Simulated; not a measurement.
# Nb6Pb2, PBE: a self-consistent calculation at fixed positions

Program: an electronic-structure code (development build), plane waves with its own PAW datasets. The cell is a crystal's, with a point defect. It was generated, and needn't be a real material.

## Input

Lengths are in Å, energies in eV and positions fractional. Keys for the starting density, mixing and convergence are left out.

```yaml
crystal:
  lattice:
    - [5.505172, -0.000955, -0.028456]
    - [-0.000955, 5.371698, -0.014274]
    - [-0.028456, -0.014274, 5.432312]
  atoms:
    - { symbol: Nb, position: [0.270827, 0.059294, 0.455756] }
    - { symbol: Nb, position: [0.447768, 0.772603, 0.963759] }
    - { symbol: Nb, position: [0.781161, 0.008062, 0.532089] }
    - { symbol: Nb, position: [0.568301, 0.313582, 0.029491] }
    - { symbol: Nb, position: [0.032307, 0.431685, 0.769332] }
    - { symbol: Pb, position: [0.078789, 0.527702, 0.346822] }
    - { symbol: Pb, position: [0.989554, 0.979837, 0.976985] }
    - { symbol: Nb, position: [0.494342, 0.530299, 0.545171] }
kpoints:
  mp_grid: { grid: [3, 4, 4], shift: [0.5, 0.0, 0.0] }
magnetization:
  spin_polarized: false
scf:
  occupations: { method: fermi_dirac }
  lower_state_search: "off"
hamiltonian:
  pseudopotentials: { kind: paw }
  xc: pbe
basis:
  ecutwfc: 420
```

## Result

- Free energy: -51120.4009 eV per cell, -6390.0501 eV per atom (its zero depends on the PAW datasets)
- Energy extrapolated to zero smearing: -51120.2709 eV per cell
- Valence electrons: 106
- k-points at the start of the run: 26
- Spin: not polarised

Electrons near each atom are the smooth valence density's integral over a sphere (radii in Å: Nb 1.40, Pb 1.40). The spheres may overlap, only waves up to 11 Å⁻¹ are summed, and the values aren't ionic charges.

| Atom | Electrons |
|---|---|
| Nb 1 | 11.41 |
| Nb 2 | 11.45 |
| Nb 3 | 11.36 |
| Nb 4 | 11.33 |
| Nb 5 | 11.62 |
| Pb 6 | 12.55 |
| Pb 7 | 12.42 |
| Nb 8 | 11.57 |

Long-wave Fourier components of the smooth valence density, as the integral over the cell of the density times exp(-iG·r), in electrons:

| h k l | d, Å | Re | Im |
|---|---|---|---|
| 1 0 0 | 5.505 | 2.16 | -6.29 |
| 0 0 1 | 5.432 | -3.95 | 5.47 |
| 0 1 0 | 5.372 | -2.15 | -2.63 |
| 1 0 -1 | 3.887 | 2.34 | 3.25 |
| 1 0 1 | 3.847 | -7.03 | 4.84 |
| 1 -1 0 | 3.845 | 1.07 | 8.69 |
| 1 1 0 | 3.844 | 7.85 | 2.44 |
| 0 1 -1 | 3.830 | 3.22 | 3.16 |
| 0 1 1 | 3.809 | 3.48 | 1.39 |
| 1 1 -1 | 3.154 | 6.64 | -5.29 |
| 1 -1 -1 | 3.144 | 7.37 | -6.60 |
| 1 -1 1 | 3.133 | -10.0 | -1.52 |
| 1 1 1 | 3.122 | 16.6 | -1.39 |
| 2 0 0 | 2.752 | 19.7 | -3.68 |

This state isn't known to be the ground state.
